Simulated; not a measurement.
# CuBi2Ba2, r2SCAN: a self-consistent calculation at fixed positions

Program: an electronic-structure code (development build), plane waves with its own PAW datasets. The cell is a crystal's, with a point defect. It was generated, and needn't be a real material.

## Input

Lengths are in Å, energies in eV and positions fractional. Keys for the starting density, mixing and convergence are left out.

```yaml
crystal:
  lattice:
    - [4.696219, 0.018435, -0.057608]
    - [-2.332145, 4.067448, 0.06248]
    - [-0.115045, 0.077657, 9.500383]
  atoms:
    - { symbol: Cu, position: [0.722551, 0.42292, 0.238107] }
    - { symbol: Bi, position: [0.315313, 0.680369, 0.266523] }
    - { symbol: Bi, position: [0.697728, 0.339072, 0.732738] }
    - { symbol: Ba, position: [0.022773, 0.095584, 0.997724] }
    - { symbol: Ba, position: [0.014475, 0.09283, 0.480268] }
kpoints:
  mp_grid: { grid: [5, 5, 2], shift: [0.5, 0.5, 0.5] }
magnetization:
  spin_polarized: false
scf:
  occupations: { method: fermi_dirac }
  lower_state_search: "off"
hamiltonian:
  pseudopotentials: { kind: paw }
  xc: r2scan
basis:
  ecutwfc: 500
```

## Result

- Free energy: -43385.1414 eV per cell, -8677.0283 eV per atom (its zero depends on the PAW datasets)
- Energy extrapolated to zero smearing: -43385.1002 eV per cell
- Valence electrons: 69
- k-points at the start of the run: 25
- Spin: not polarised

Electrons near each atom are the smooth valence density's integral over a sphere (radii in Å: Cu 1.40, Bi 1.40, Ba 1.40). The spheres may overlap, only waves up to 11 Å⁻¹ are summed, and the values aren't ionic charges.

| Atom | Electrons |
|---|---|
| Cu 1 | 18.49 |
| Bi 2 | 13.10 |
| Bi 3 | 12.89 |
| Ba 4 | 7.34 |
| Ba 5 | 7.40 |

Long-wave Fourier components of the smooth valence density, as its integral over the cell times exp(-iG·r), in electrons:

| h k l | d, Å | Re | Im |
|---|---|---|---|
| 0 0 1 | 9.497 | -1.56 | -19.3 |
| 0 0 2 | 4.749 | -27.1 | -0.96 |
| 1 0 0 | 4.083 | 0.16 | 15.1 |
| 0 1 0 | 4.076 | -15.6 | -12.9 |
| 1 -1 0 | 4.054 | -9.14 | -10.9 |
| 1 -1 -1 | 3.769 | 1.01 | -5.96 |
| 1 0 -1 | 3.769 | 3.18 | -2.07 |
| 0 1 1 | 3.768 | 9.39 | 11.9 |
| 1 0 1 | 3.733 | -1.99 | 3.79 |
| 0 1 -1 | 3.723 | -9.41 | -13.2 |
| 1 -1 1 | 3.690 | 0.94 | 3.48 |
| 0 0 3 | 3.166 | 2.07 | 13.4 |
| 1 -1 -2 | 3.129 | 26.6 | 15.8 |
| 0 1 2 | 3.119 | 23.1 | 5.27 |

This state isn't known to be the ground state.
